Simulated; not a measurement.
# Cr2O6Bi2, PBE: a self-consistent calculation at fixed positions

Program: an electronic-structure code (development build), plane waves with its own PAW datasets. The cell is a known structure type with other elements put in, at an estimated volume. It was generated, and needn't be a real material.

## Input

Lengths are in Å, energies in eV and positions fractional. Keys for the starting density, mixing and convergence are left out.

```yaml
crystal:
  lattice:
    - [3.99866751, 0.0, 0.0]
    - [0.0, 3.99866751, 0.0]
    - [0.0, 0.0, 7.99733502]
  atoms:
    - { symbol: Cr, position: [0.0, 0.0, 0.0], spin: 3.0 }
    - { symbol: Cr, position: [0.0, 0.0, 0.5], spin: -3.0 }
    - { symbol: O, position: [0.5, 0.0, 0.0] }
    - { symbol: O, position: [0.5, 0.0, 0.5] }
    - { symbol: O, position: [0.0, 0.5, 0.0] }
    - { symbol: O, position: [0.0, 0.5, 0.5] }
    - { symbol: O, position: [0.0, 0.0, 0.25] }
    - { symbol: O, position: [0.0, 0.0, 0.75] }
    - { symbol: Bi, position: [0.5, 0.5, 0.25] }
    - { symbol: Bi, position: [0.5, 0.5, 0.75] }
kpoints:
  mp_grid: { grid: [5, 5, 3], shift: [0.5, 0.5, 0.5] }
magnetization:
  spin_polarized: true
scf:
  occupations: { method: gaussian, width: 0.0443 }
hamiltonian:
  pseudopotentials: { kind: paw }
  xc: pbe
basis:
  ecutwfc: 420
```

## Result

- Free energy: -34952.0083 eV per cell, -3495.2008 eV per atom (its zero depends on the PAW datasets)
- Energy extrapolated to zero smearing: -34952.0060 eV per cell
- Valence electrons: 94
- k-points at the start of the run: 12
- Spin: collinear
- Total spin moment of the cell: about 0.0 μB

Electrons near each atom are the smooth valence density's integral over a sphere (radii in Å: Cr 1.40, O 0.95, Bi 1.40). The spheres may overlap, only waves up to 11 Å⁻¹ are summed, and the values aren't ionic charges. The spin moments are the program's own, from other spheres that don't overlap.

| Atom | Electrons | Spin moment, μB |
|---|---|---|
| Cr 1 | 13.96 | 2.28 |
| Cr 2 | 13.96 | -2.28 |
| O 3 | 5.62 | -0.01 |
| O 4 | 5.62 | 0.01 |
| O 5 | 5.62 | -0.01 |
| O 6 | 5.62 | 0.01 |
| O 7 | 5.61 | 0.00 |
| O 8 | 5.61 | 0.00 |
| Bi 9 | 12.33 | 0.00 |
| Bi 10 | 12.33 | 0.00 |

Long-wave Fourier components of the smooth valence density, as the integral over the cell of the density times exp(-iG·r), in electrons:

| h k l | d, Å | Re | Im |
|---|---|---|---|
| 0 0 2 | 3.999 | 12.1 | 0.00 |
| 0 1 0 | 3.999 | 12.1 | 0.00 |
| 1 0 0 | 3.999 | 12.1 | 0.00 |
| 0 1 2 | 2.828 | 23.8 | 0.00 |
| 0 1 -2 | 2.828 | 23.8 | 0.00 |
| 1 0 2 | 2.828 | 23.8 | 0.00 |
| 1 0 -2 | 2.828 | 23.8 | 0.00 |
| 1 1 0 | 2.828 | 23.8 | 0.00 |
| 1 -1 0 | 2.828 | 23.8 | 0.00 |
| 1 1 2 | 2.309 | -17.5 | 0.00 |
| 1 1 -2 | 2.309 | -17.5 | 0.00 |
| 1 -1 2 | 2.309 | -17.5 | 0.00 |
| 1 -1 -2 | 2.309 | -17.5 | 0.00 |
| 0 0 4 | 1.999 | 40.0 | 0.00 |

This state isn't known to be the ground state.
